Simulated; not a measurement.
# LuCu5, r2SCAN: a self-consistent calculation at fixed positions

Program: an electronic-structure code (development build), plane waves with its own PAW datasets. The cell is strained, with displaced atoms. It was generated, and needn't be a real material.

## Input

Lengths are in Å, energies in eV and positions fractional. Keys for the starting density, mixing and convergence are left out.

```yaml
crystal:
  lattice:
    - [-0.014389, 3.470551, 3.474697]
    - [3.433838, -0.004259, 3.464567]
    - [3.431763, 3.458346, -0.002184]
  atoms:
    - { symbol: Lu, position: [0.996888, 0.975934, 0.015868] }
    - { symbol: Cu, position: [0.648401, 0.614651, 0.659834] }
    - { symbol: Cu, position: [0.161628, 0.608237, 0.628383] }
    - { symbol: Cu, position: [0.612017, 0.633867, 0.132479] }
    - { symbol: Cu, position: [0.625258, 0.094564, 0.649984] }
    - { symbol: Cu, position: [0.246795, 0.213448, 0.249511] }
kpoints:
  mp_grid: { grid: [5, 5, 5], shift: [0.5, 0.5, 0.0] }
magnetization:
  spin_polarized: false
scf:
  occupations: { method: gaussian, width: 0.0285 }
  lower_state_search: "off"
hamiltonian:
  pseudopotentials: { kind: paw }
  xc: r2scan
basis:
  ecutwfc: 500
```

## Result

- Free energy: -47900.6524 eV per cell, -7983.4421 eV per atom (its zero depends on the PAW datasets)
- Energy extrapolated to zero smearing: -47900.6516 eV per cell
- Valence electrons: 120
- k-points at the start of the run: 63
- Spin: not polarised

Electrons near each atom are the smooth valence density's integral over a sphere (radii in Å: Lu 1.40, Cu 1.40). The spheres may overlap, only waves up to 11 Å⁻¹ are summed, and the values aren't ionic charges.

| Atom | Electrons |
|---|---|
| Lu 1 | 22.88 |
| Cu 2 | 18.96 |
| Cu 3 | 18.93 |
| Cu 4 | 19.00 |
| Cu 5 | 18.96 |
| Cu 6 | 18.42 |

Long-wave Fourier components of the smooth valence density, as the integral over the cell of the density times exp(-iG·r), in electrons:

| h k l | d, Å | Re | Im |
|---|---|---|---|
| 1 0 0 | 4.008 | -4.85 | 5.37 |
| 0 1 0 | 3.993 | 1.07 | 11.1 |
| 0 0 1 | 3.990 | 1.17 | 8.33 |
| 1 1 1 | 3.986 | -5.82 | -8.08 |
| 1 1 0 | 3.471 | 1.39 | -1.02 |
| 1 0 1 | 3.466 | -1.69 | -1.12 |
| 0 1 1 | 3.440 | 3.40 | -2.47 |
| 2 1 1 | 2.455 | 29.7 | 16.6 |
| 0 1 -1 | 2.450 | 27.5 | 7.64 |
| 1 -1 0 | 2.448 | 28.2 | 1.17 |
| 1 0 -1 | 2.448 | 28.2 | 6.01 |
| 1 2 1 | 2.439 | 26.8 | 7.97 |
| 1 1 2 | 2.436 | 29.0 | 6.45 |
| 2 1 0 | 2.095 | 31.2 | 24.4 |

This state isn't known to be the ground state.
